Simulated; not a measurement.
# Sn2Ga4Zn2, PBE: a self-consistent calculation at fixed positions

Program: an electronic-structure code (development build), plane waves with its own PAW datasets. The cell is a known structure type with other elements put in, at an estimated volume. It was generated, and needn't be a real material.

## Input

Lengths are in Å, energies in eV and positions fractional. Keys for the starting density, mixing and convergence are left out.

```yaml
crystal:
  lattice:
    - [0.0, 5.715305, 0.0]
    - [5.715305, 0.0, 0.0]
    - [2.857652, 2.857652, -5.715305]
  atoms:
    - { symbol: Sn, position: [0.5, 0.5, 0.0] }
    - { symbol: Sn, position: [0.25, 0.75, 0.5] }
    - { symbol: Ga, position: [0.375, 0.362, 0.75] }
    - { symbol: Ga, position: [0.638, 0.125, 0.25] }
    - { symbol: Ga, position: [0.875, 0.888, 0.75] }
    - { symbol: Ga, position: [0.112, 0.625, 0.25] }
    - { symbol: Zn, position: [0.0, 0.0, 0.0] }
    - { symbol: Zn, position: [0.75, 0.25, 0.5] }
kpoints:
  mp_grid: { grid: [4, 4, 3], shift: [0.0, 0.0, 0.5] }
magnetization:
  spin_polarized: false
scf:
  occupations: { method: fermi_dirac }
  lower_state_search: "off"
hamiltonian:
  pseudopotentials: { kind: paw }
  xc: pbe
basis:
  ecutwfc: 420
```

## Result

- Free energy: -33815.1857 eV per cell, -4226.8982 eV per atom (its zero depends on the PAW datasets)
- Energy extrapolated to zero smearing: -33815.1221 eV per cell
- Valence electrons: 104
- k-points at the start of the run: 17
- Spin: not polarised

Electrons near each atom are the smooth valence density's integral over a sphere (radii in Å: Sn 1.40, Ga 1.40, Zn 1.40). The spheres may overlap, only waves up to 11 Å⁻¹ are summed, and the values aren't ionic charges.

| Atom | Electrons |
|---|---|
| Sn 1 | 12.49 |
| Sn 2 | 12.49 |
| Ga 3 | 12.17 |
| Ga 4 | 12.17 |
| Ga 5 | 12.17 |
| Ga 6 | 12.17 |
| Zn 7 | 11.34 |
| Zn 8 | 11.34 |

Long-wave Fourier components of the smooth valence density, as its integral over the cell times exp(-iG·r), in electrons:

| h k l | d, Å | Re | Im |
|---|---|---|---|
| 1 0 0 | 5.112 | 0.41 | 0.41 |
| 0 1 0 | 5.112 | 0.41 | -0.41 |
| 0 1 1 | 5.112 | 0.40 | 0.41 |
| 1 0 1 | 5.112 | 0.41 | -0.40 |
| 1 -1 1 | 3.300 | 35.2 | 37.9 |
| 1 -1 -1 | 3.300 | 35.2 | -37.9 |
| 1 1 0 | 3.300 | 35.2 | 37.9 |
| 1 1 2 | 3.300 | 35.3 | -38.0 |
| 0 1 2 | 3.170 | -1.00 | 0.99 |
| 0 1 -1 | 3.170 | -0.99 | -0.99 |
| 1 0 -1 | 3.170 | -0.99 | 0.99 |
| 1 0 2 | 3.170 | -0.99 | -1.00 |
| 0 0 2 | 2.858 | -3.35 | 0.02 |
| 0 2 1 | 2.858 | -3.07 | -0.01 |

This state isn't known to be the ground state.
